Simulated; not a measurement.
# Ge4Cr2Tb2, PBE: a self-consistent calculation at fixed positions

Program: an electronic-structure code (development build), plane waves with its own PAW datasets. The cell is a known structure type with other elements put in, at an estimated volume. It was generated, and needn't be a real material.

## Input

Lengths are in Å, energies in eV and positions fractional. Keys for the starting density, mixing and convergence are left out.

```yaml
crystal:
  lattice:
    - [4.104863, 0.0, 0.0]
    - [2.052431, -8.173342, 0.0]
    - [0.0, 0.0, -4.028109]
  atoms:
    - { symbol: Ge, position: [0.4508, 0.0984, 0.75] }
    - { symbol: Ge, position: [0.5492, 0.9016, 0.25] }
    - { symbol: Ge, position: [0.7482, 0.5036, 0.75] }
    - { symbol: Ge, position: [0.2518, 0.4964, 0.25] }
    - { symbol: Cr, position: [0.3167, 0.3666, 0.75] }
    - { symbol: Cr, position: [0.6833, 0.6334, 0.25] }
    - { symbol: Tb, position: [0.105, 0.79, 0.75] }
    - { symbol: Tb, position: [0.895, 0.21, 0.25] }
kpoints:
  mp_grid: { grid: [5, 3, 5], shift: [0.0, 0.0, 0.5] }
magnetization:
  spin_polarized: false
scf:
  occupations: { method: fermi_dirac }
  lower_state_search: "off"
hamiltonian:
  pseudopotentials: { kind: paw }
  xc: pbe
basis:
  ecutwfc: 420
```

## Result

- Free energy: -43813.2478 eV per cell, -5476.6560 eV per atom (its zero depends on the PAW datasets)
- Energy extrapolated to zero smearing: -43812.4062 eV per cell
- Valence electrons: 122
- k-points at the start of the run: 24
- Spin: not polarised

Electrons near each atom are the smooth valence density's integral over a sphere (radii in Å: Ge 1.40, Cr 1.40, Tb 1.40). The spheres may overlap, only waves up to 11 Å⁻¹ are summed, and the values aren't ionic charges.

| Atom | Electrons |
|---|---|
| Ge 1 | 13.29 |
| Ge 2 | 13.29 |
| Ge 3 | 13.58 |
| Ge 4 | 13.58 |
| Cr 5 | 14.11 |
| Cr 6 | 14.11 |
| Tb 7 | 16.97 |
| Tb 8 | 16.97 |

Long-wave Fourier components of the smooth valence density, as its integral over the cell times exp(-iG·r), in electrons:

| h k l | d, Å | Re | Im |
|---|---|---|---|
| 0 1 0 | 8.173 | -13.8 | 0.00 |
| 0 2 0 | 4.087 | 2.42 | 0.00 |
| 1 0 0 | 3.981 | -8.37 | 0.00 |
| 1 1 0 | 3.981 | -8.37 | 0.00 |
| 0 1 1 | 3.613 | 2.06 | 0.00 |
| 0 1 -1 | 3.613 | -2.06 | 0.00 |
| 1 2 0 | 3.279 | -2.28 | 0.00 |
| 1 -1 0 | 3.279 | -2.28 | 0.00 |
| 0 2 1 | 2.869 | -10.3 | 0.00 |
| 0 2 -1 | 2.869 | 10.3 | 0.00 |
| 1 0 1 | 2.832 | 17.1 | 0.00 |
| 1 0 -1 | 2.832 | -17.1 | 0.00 |
| 1 1 1 | 2.832 | -17.1 | 0.00 |
| 1 1 -1 | 2.832 | 17.1 | 0.00 |

This state isn't known to be the ground state.
